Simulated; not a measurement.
# N2Zn2Li2, r2SCAN0: a self-consistent calculation at fixed positions

Program: an electronic-structure code (development build), plane waves with its own PAW datasets. The cell is strained, with displaced atoms. It was generated, and needn't be a real material.

## Input

Lengths are in Å, energies in eV and positions fractional. Keys for the starting density, mixing and convergence are left out.

```yaml
crystal:
  lattice:
    - [-2.474954, -0.000294, 2.425102]
    - [2.456265, 0.01689, 2.406412]
    - [0.017184, 4.828669, 0.016596]
  atoms:
    - { symbol: "N", position: [0.008702, 0.011326, 0.995229] }
    - { symbol: "N", position: [0.504419, 0.508472, 0.497398] }
    - { symbol: Zn, position: [0.993723, 0.498079, 0.74059] }
    - { symbol: Zn, position: [0.48769, 0.008115, 0.248684] }
    - { symbol: Li, position: [0.015046, 0.494685, 0.253015] }
    - { symbol: Li, position: [0.496159, 0.998703, 0.746278] }
kpoints:
  mp_grid: { grid: [3, 3, 2], shift: [0, 0, 0] }
magnetization:
  spin_polarized: false
scf:
  occupations: { method: cold, width: 0.2144 }
hamiltonian:
  pseudopotentials: { kind: paw }
  xc: r2scan0
basis:
  ecutwfc: 500
```

## Result

The hybrid ran on the mesh above. Its free energy and density were then corrected to a 5×5×4 mesh, by adding the change that an r2SCAN run showed between the two meshes.

- Free energy: -7829.9416 eV per cell, -1304.9903 eV per atom (its zero depends on the PAW datasets)
- Valence electrons: 40
- k-points at the start of the run: 10
- Spin: not polarised

Electrons near each atom are the smooth valence density's integral over a sphere (radii in Å: N 1.02, Zn 1.40, Li 1.40). The spheres may overlap, only waves up to 11 Å⁻¹ are summed, and the values aren't ionic charges.

| Atom | Electrons |
|---|---|
| N 1 | 4.89 |
| N 2 | 4.91 |
| Zn 3 | 11.70 |
| Zn 4 | 11.68 |
| Li 5 | 3.76 |
| Li 6 | 3.78 |

Long-wave Fourier components of the smooth valence density, as the integral over the cell of the density times exp(-iG·r), in electrons:

| h k l | d, Å | Re | Im |
|---|---|---|---|
| 0 0 1 | 4.829 | -0.61 | 0.04 |
| 1 0 0 | 3.464 | 0.01 | -0.70 |
| 0 1 0 | 3.438 | -0.02 | -0.69 |
| 1 0 -1 | 2.815 | 7.22 | -13.1 |
| 1 0 1 | 2.815 | 5.08 | 12.5 |
| 0 1 1 | 2.814 | 6.84 | -12.9 |
| 0 1 -1 | 2.788 | 7.54 | 12.0 |
| 1 -1 0 | 2.466 | -12.7 | -0.86 |
| 1 1 0 | 2.416 | -12.7 | -1.11 |
| 0 0 2 | 2.414 | -12.6 | -0.76 |
| 1 -1 -1 | 2.202 | 0.89 | 0.00 |
| 1 -1 1 | 2.189 | -0.05 | -0.05 |
| 1 1 1 | 2.166 | 0.73 | -0.04 |
| 1 1 -1 | 2.154 | 0.08 | -0.14 |

This state isn't known to be the ground state.
